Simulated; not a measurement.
# Mn2Ti2O6, a composed functional: a self-consistent calculation at fixed positions

Program: an electronic-structure code (development build), plane waves with its own PAW datasets. The cell is strained, with displaced atoms. It was generated, and needn't be a real material.

## Input

Lengths are in Å, energies in eV and positions fractional. Keys for the starting density, mixing and convergence are left out.

```yaml
crystal:
  lattice:
    - [4.923518, 0.230347, 0.174266]
    - [-2.262272, 4.238779, -0.130955]
    - [0.0285, -2.949523, 4.757922]
  atoms:
    - { symbol: Mn, position: [0.346646, 0.730651, 0.048827] }
    - { symbol: Mn, position: [0.659584, 0.30383, 0.960467] }
    - { symbol: Ti, position: [0.143623, 0.295577, 0.437422] }
    - { symbol: Ti, position: [0.822874, 0.703937, 0.568193] }
    - { symbol: O, position: [0.572691, 0.528973, 0.76781] }
    - { symbol: O, position: [0.227213, 0.762129, 0.71357] }
    - { symbol: O, position: [0.908401, 0.156883, 0.744002] }
    - { symbol: O, position: [0.438038, 0.466526, 0.276387] }
    - { symbol: O, position: [0.803368, 0.246781, 0.273575] }
    - { symbol: O, position: [0.030185, 0.83257, 0.29124] }
kpoints:
  mp_grid: { grid: [4, 5, 4], shift: [0.0, 0.0, 0.0] }
magnetization:
  spin_polarized: false
scf:
  occupations: { method: fermi_dirac }
  lower_state_search: "off"
hamiltonian:
  pseudopotentials: { kind: paw }
  xc:
    exchange: { pbe: { weight: 1.0, kappa: 1.154, mu: 0.1101 } }
    correlation: pbesol
basis:
  ecutwfc: 420
```

## Result

- Free energy: -16033.3742 eV per cell, -1603.3374 eV per atom (its zero depends on the PAW datasets)
- Energy extrapolated to zero smearing: -16033.1474 eV per cell
- Valence electrons: 90
- k-points at the start of the run: 42
- Spin: not polarised

Electrons near each atom are the smooth valence density's integral over a sphere (radii in Å: Mn 1.40, Ti 1.40, O 0.95). The spheres may overlap, only waves up to 11 Å⁻¹ are summed, and the values aren't ionic charges.

| Atom | Electrons |
|---|---|
| Mn 1 | 14.47 |
| Mn 2 | 15.04 |
| Ti 3 | 12.95 |
| Ti 4 | 12.59 |
| O 5 | 5.72 |
| O 6 | 5.74 |
| O 7 | 5.82 |
| O 8 | 5.76 |
| O 9 | 5.79 |
| O 10 | 5.79 |

Long-wave Fourier components of the smooth valence density, as its integral over the cell times exp(-iG·r), in electrons:

| h k l | d, Å | Re | Im |
|---|---|---|---|
| 0 0 1 | 4.719 | 3.13 | -0.28 |
| 1 0 0 | 4.307 | -1.53 | 3.19 |
| 0 1 -1 | 4.178 | 2.64 | -0.55 |
| 1 -1 0 | 3.869 | -2.96 | 0.21 |
| 1 0 -1 | 3.681 | -12.8 | 2.13 |
| 1 -1 1 | 3.666 | -18.9 | -2.06 |
| 0 1 0 | 3.659 | -13.9 | 0.61 |
| 1 0 1 | 2.842 | -26.4 | -0.51 |
| 0 1 -2 | 2.777 | -23.8 | 2.52 |
| 1 1 -1 | 2.599 | 21.1 | -2.76 |
| 1 -1 -1 | 2.591 | -22.9 | -1.34 |
| 2 -1 0 | 2.449 | 18.1 | 4.30 |
| 1 -1 2 | 2.412 | -4.94 | 2.24 |
| 1 -2 1 | 2.395 | 18.1 | 3.86 |

This state isn't known to be the ground state.
